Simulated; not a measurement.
# Cs2Cl6Cu2, a composed functional: a self-consistent calculation at fixed positions

Program: an electronic-structure code (development build), plane waves with its own PAW datasets. The cell is a slab in vacuum. It was generated, and needn't be a real material.

## Input

Lengths are in Å, energies in eV and positions fractional. Keys for the starting density, mixing and convergence are left out.

```yaml
crystal:
  lattice:
    - [4.783551, 0.0, 0.0]
    - [0.034612, -4.755062, 0.0]
    - [0.0, 0.0, 24.0596312]
  atoms:
    - { symbol: Cs, position: [0.494888, 0.494896, 0.45327977] }
    - { symbol: Cs, position: [0.514219, 0.477453, 0.6456983] }
    - { symbol: Cl, position: [0.5069, 0.007488, 0.35328887] }
    - { symbol: Cl, position: [0.505406, 0.967659, 0.55136641] }
    - { symbol: Cl, position: [0.008185, 0.995164, 0.45598094] }
    - { symbol: Cl, position: [0.006584, 0.976879, 0.64671113] }
    - { symbol: Cl, position: [0.000297, 0.49125, 0.35418117] }
    - { symbol: Cl, position: [0.012061, 0.498903, 0.54972403] }
    - { symbol: Cu, position: [0.979057, 0.996504, 0.35404156] }
    - { symbol: Cu, position: [0.998663, 0.995148, 0.55485668] }
kpoints:
  mp_grid: { grid: [4, 4, 1], shift: [0.5, 0.0, 0.0] }
magnetization:
  spin_polarized: false
scf:
  occupations: { method: cold, width: 0.0975 }
  lower_state_search: "off"
hamiltonian:
  pseudopotentials: { kind: paw }
  xc: { exchange: r2scan, correlation: pbe }
efield:
  axis: 3
  dipole_correction: true
basis:
  ecutwfc: 500
```

## Result

- Free energy: -31146.5439 eV per cell, -3114.6544 eV per atom (its zero depends on the PAW datasets)
- Energy extrapolated to zero smearing: -31146.5428 eV per cell
- Valence electrons: 98
- k-points at the start of the run: 8
- Spin: not polarised

Electrons near each atom are the smooth valence density's integral over a sphere (radii in Å: Cs 1.40, Cl 1.28, Cu 1.40). The spheres may overlap, only waves up to 11 Å⁻¹ are summed, and the values aren't ionic charges.

| Atom | Electrons |
|---|---|
| Cs 1 | 6.74 |
| Cs 2 | 6.72 |
| Cl 3 | 6.26 |
| Cl 4 | 6.31 |
| Cl 5 | 6.29 |
| Cl 6 | 6.32 |
| Cl 7 | 6.26 |
| Cl 8 | 6.34 |
| Cu 9 | 18.30 |
| Cu 10 | 18.61 |

Long-wave Fourier components of the smooth valence density, as its integral over the cell times exp(-iG·r), in electrons:

| h k l | d, Å | Re | Im |
|---|---|---|---|
| 0 0 1 | 24.060 | -75.5 | -7.27 |
| 0 0 2 | 12.030 | 25.5 | 4.70 |
| 0 0 3 | 8.020 | 15.7 | 9.09 |
| 0 0 4 | 6.015 | -24.2 | -25.5 |
| 0 0 5 | 4.812 | 5.87 | 32.6 |
| 1 0 0 | 4.783 | 32.8 | 2.17 |
| 0 1 0 | 4.755 | 32.8 | 1.34 |
| 1 0 1 | 4.692 | -23.8 | -8.41 |
| 1 0 -1 | 4.692 | -27.0 | 6.15 |
| 0 1 1 | 4.665 | -25.9 | -8.70 |
| 0 1 -1 | 4.665 | -24.6 | 6.04 |
| 1 0 2 | 4.445 | 6.67 | 4.00 |
| 1 0 -2 | 4.445 | 10.4 | -6.23 |
| 0 1 2 | 4.422 | 9.25 | 6.34 |

This state isn't known to be the ground state.
